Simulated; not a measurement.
# Ga3LaPd2, PBE: a self-consistent calculation at fixed positions

Program: an electronic-structure code (development build), plane waves with its own PAW datasets. The cell is strained, with displaced atoms. It was generated, and needn't be a real material.

## Input

Lengths are in Å, energies in eV and positions fractional. Keys for the starting density, mixing and convergence are left out.

```yaml
crystal:
  lattice:
    - [5.420987, -0.039298, -0.043118]
    - [-2.744526, 4.714108, 0.065205]
    - [-0.033866, 0.039585, 4.29546]
  atoms:
    - { symbol: Ga, position: [0.508523, 0.020586, 0.487075] }
    - { symbol: Ga, position: [0.469317, 0.473122, 0.489057] }
    - { symbol: Ga, position: [0.003297, 0.50654, 0.535557] }
    - { symbol: La, position: [0.048359, 0.039341, 0.022313] }
    - { symbol: Pd, position: [0.323154, 0.646156, 0.999077] }
    - { symbol: Pd, position: [0.690869, 0.375048, 0.992158] }
kpoints:
  mp_grid: { grid: [4, 4, 4], shift: [0.0, 0.0, 0.0] }
magnetization:
  spin_polarized: false
scf:
  occupations: { method: cold, width: 0.0322 }
  lower_state_search: "off"
hamiltonian:
  pseudopotentials: { kind: paw }
  xc: pbe
basis:
  ecutwfc: 420
```

## Result

- Free energy: -31548.6426 eV per cell, -5258.1071 eV per atom (its zero depends on the PAW datasets)
- Energy extrapolated to zero smearing: -31548.6426 eV per cell
- Valence electrons: 86
- k-points at the start of the run: 36
- Spin: not polarised

Electrons near each atom are the smooth valence density's integral over a sphere (radii in Å: Ga 1.40, La 1.40, Pd 1.40). The spheres may overlap, only waves up to 11 Å⁻¹ are summed, and the values aren't ionic charges.

| Atom | Electrons |
|---|---|
| Ga 1 | 12.12 |
| Ga 2 | 12.25 |
| Ga 3 | 12.28 |
| La 4 | 8.28 |
| Pd 5 | 17.46 |
| Pd 6 | 17.47 |

Long-wave Fourier components of the smooth valence density, as its integral over the cell times exp(-iG·r), in electrons:

| h k l | d, Å | Re | Im |
|---|---|---|---|
| 1 -1 0 | 4.723 | -16.6 | -1.48 |
| 0 1 0 | 4.694 | -23.8 | -3.25 |
| 1 0 0 | 4.665 | -16.2 | -3.34 |
| 0 0 1 | 4.295 | 3.64 | 0.66 |
| 1 -1 -1 | 3.214 | 2.74 | 3.08 |
| 0 1 1 | 3.198 | -2.83 | -0.85 |
| 1 0 -1 | 3.166 | 4.42 | -2.01 |
| 1 0 1 | 3.153 | 2.93 | 3.27 |
| 1 -1 1 | 3.142 | 3.55 | -2.61 |
| 0 1 -1 | 3.140 | -2.66 | 5.67 |
| 1 -2 0 | 2.727 | 15.4 | 2.48 |
| 2 -1 0 | 2.710 | 16.0 | -3.28 |
| 1 1 0 | 2.693 | 13.8 | 1.19 |
| 2 -2 0 | 2.362 | 13.9 | 1.06 |

This state isn't known to be the ground state.
